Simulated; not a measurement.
# VK3O8C, BLYP: a self-consistent calculation at fixed positions

Program: an electronic-structure code (development build), plane waves with its own PAW datasets. The cell is strained, with displaced atoms. It was generated, and needn't be a real material.

## Input

Lengths are in Å, energies in eV and positions fractional. Keys for the starting density, mixing and convergence are left out.

```yaml
crystal:
  lattice:
    - [4.44505181, 4.54078, -0.00483225]
    - [4.48825325, -4.58260133, -0.02860509]
    - [3.03643457, -0.02615968, -4.72115965]
  atoms:
    - { symbol: V, position: [0.41098227, 0.41485843, 0.8047114] }
    - { symbol: K, position: [0.00961011, 0.0136964, 0.71285508] }
    - { symbol: K, position: [0.7757225, 0.34367416, 0.15741043] }
    - { symbol: K, position: [0.34375031, 0.77071041, 0.14948196] }
    - { symbol: O, position: [0.3097087, 0.31334499, 0.13373136] }
    - { symbol: O, position: [0.66261934, 0.66811485, 0.73389462] }
    - { symbol: O, position: [0.66794305, 0.66158773, 0.33963487] }
    - { symbol: O, position: [0.92078858, 0.92154462, 0.30256262] }
    - { symbol: O, position: [0.43649153, 0.15785889, 0.69409642] }
    - { symbol: O, position: [0.16400533, 0.44485447, 0.69512404] }
    - { symbol: O, position: [0.65311877, 0.23685356, 0.73114252] }
    - { symbol: O, position: [0.22663788, 0.64802726, 0.72823413] }
    - { symbol: C, position: [0.76072814, 0.7579462, 0.45065504] }
kpoints:
  mp_grid: { grid: [3, 3, 4], shift: [0.5, 0.5, 0.5] }
magnetization:
  spin_polarized: false
scf:
  occupations: { method: fermi_dirac, width: 0.0204 }
  lower_state_search: "off"
hamiltonian:
  pseudopotentials: { kind: paw }
  xc: blyp
basis:
  ecutwfc: 420
```

## Result

- Free energy: -12358.1501 eV per cell, -950.6269 eV per atom (its zero depends on the PAW datasets)
- Energy extrapolated to zero smearing: -12358.1501 eV per cell
- Valence electrons: 92
- k-points at the start of the run: 18
- Spin: not polarised

Electrons near each atom are the smooth valence density's integral over a sphere (radii in Å: V 1.40, K 1.40, O 0.95, C 1.06). The spheres may overlap, only waves up to 11 Å⁻¹ are summed, and the values aren't ionic charges.

| Atom | Electrons |
|---|---|
| V 1 | 14.42 |
| K 2 | 7.84 |
| K 3 | 7.87 |
| K 4 | 7.87 |
| O 5 | 5.80 |
| O 6 | 5.91 |
| O 7 | 5.96 |
| O 8 | 6.05 |
| O 9 | 5.57 |
| O 10 | 5.72 |
| O 11 | 5.58 |
| O 12 | 5.70 |
| C 13 | 6.09 |

Long-wave Fourier components of the smooth valence density, as the integral over the cell of the density times exp(-iG·r), in electrons:

| h k l | d, Å | Re | Im |
|---|---|---|---|
| 0 1 0 | 5.806 | -13.1 | -2.35 |
| 1 0 0 | 5.777 | -12.2 | -2.65 |
| 0 1 1 | 4.784 | 5.70 | -15.7 |
| 1 0 1 | 4.742 | 6.27 | -16.3 |
| 0 0 1 | 4.710 | 0.38 | 16.5 |
| 1 -1 0 | 4.561 | 18.0 | 0.50 |
| 1 1 1 | 4.278 | -11.5 | 1.72 |
| 1 1 0 | 3.748 | 10.4 | 11.0 |
| 1 -1 -1 | 3.285 | -5.45 | -3.49 |
| 1 -1 1 | 3.268 | -6.17 | 4.30 |
| 0 2 1 | 3.137 | 8.31 | 21.0 |
| 2 0 1 | 3.104 | 8.59 | 20.4 |
| 1 0 -1 | 3.077 | -15.3 | -0.41 |
| 0 1 -1 | 3.074 | -14.6 | -0.21 |

This state isn't known to be the ground state.
